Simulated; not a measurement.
# Ag4Ti4, a composed functional: a self-consistent calculation at fixed positions

Program: an electronic-structure code (development build), plane waves with its own PAW datasets. The cell is strained, with displaced atoms. It was generated, and needn't be a real material.

## Input

Lengths are in Å, energies in eV and positions fractional. Keys for the starting density, mixing and convergence are left out.

```yaml
crystal:
  lattice:
    - [2.883518, -0.046337, -4.048006]
    - [0.013835, 5.797789, 0.075813]
    - [2.853981, 0.060172, 4.026981]
  atoms:
    - { symbol: Ag, position: [0.029777, 0.028234, 0.985018] }
    - { symbol: Ag, position: [0.966264, 0.506884, 0.960826] }
    - { symbol: Ag, position: [0.499086, 0.965993, 0.509045] }
    - { symbol: Ag, position: [0.533406, 0.556773, 0.458618] }
    - { symbol: Ti, position: [0.999988, 0.261406, 0.496529] }
    - { symbol: Ti, position: [0.034758, 0.736643, 0.535748] }
    - { symbol: Ti, position: [0.50441, 0.223076, 0.060506] }
    - { symbol: Ti, position: [0.490578, 0.777504, 0.970144] }
kpoints:
  mp_grid: { grid: [4, 3, 4], shift: [0.0, 0.0, 0.5] }
magnetization:
  spin_polarized: false
scf:
  occupations: { method: cold, width: 0.1749 }
  lower_state_search: "off"
hamiltonian:
  pseudopotentials: { kind: paw }
  xc: { exchange: { slater: 0.68, b88: 0.32 }, correlation: vwn5 }
basis:
  ecutwfc: 420
```

## Result

- Free energy: -39994.6897 eV per cell, -4999.3362 eV per atom (its zero depends on the PAW datasets)
- Energy extrapolated to zero smearing: -39994.6895 eV per cell
- Valence electrons: 124
- k-points at the start of the run: 24
- Spin: not polarised

Electrons near each atom are the smooth valence density's integral over a sphere (radii in Å: Ag 1.40, Ti 1.40). The spheres may overlap, only waves up to 11 Å⁻¹ are summed, and the values aren't ionic charges.

| Atom | Electrons |
|---|---|
| Ag 1 | 18.37 |
| Ag 2 | 18.31 |
| Ag 3 | 18.49 |
| Ag 4 | 18.46 |
| Ti 5 | 10.85 |
| Ti 6 | 11.04 |
| Ti 7 | 10.96 |
| Ti 8 | 11.05 |

Long-wave Fourier components of the smooth valence density, as its integral over the cell times exp(-iG·r), in electrons:

| h k l | d, Å | Re | Im |
|---|---|---|---|
| 0 1 0 | 5.796 | 2.34 | 7.21 |
| 1 0 0 | 4.693 | -0.49 | 1.24 |
| 0 0 1 | 4.660 | -0.58 | 2.35 |
| 1 0 -1 | 4.036 | 22.6 | -12.4 |
| 1 -1 0 | 3.668 | -6.19 | 1.56 |
| 0 1 1 | 3.667 | -2.30 | -7.42 |
| 1 1 0 | 3.627 | -4.21 | -18.3 |
| 0 1 -1 | 3.598 | 8.64 | -10.7 |
| 1 -1 -1 | 3.354 | 1.94 | -1.87 |
| 1 1 -1 | 3.272 | -2.35 | 7.88 |
| 0 2 0 | 2.898 | 17.0 | -8.44 |
| 1 0 1 | 2.869 | 21.0 | 8.18 |
| 1 1 1 | 2.576 | 0.93 | -2.09 |
| 1 -1 1 | 2.566 | -0.43 | -12.0 |

This state isn't known to be the ground state.
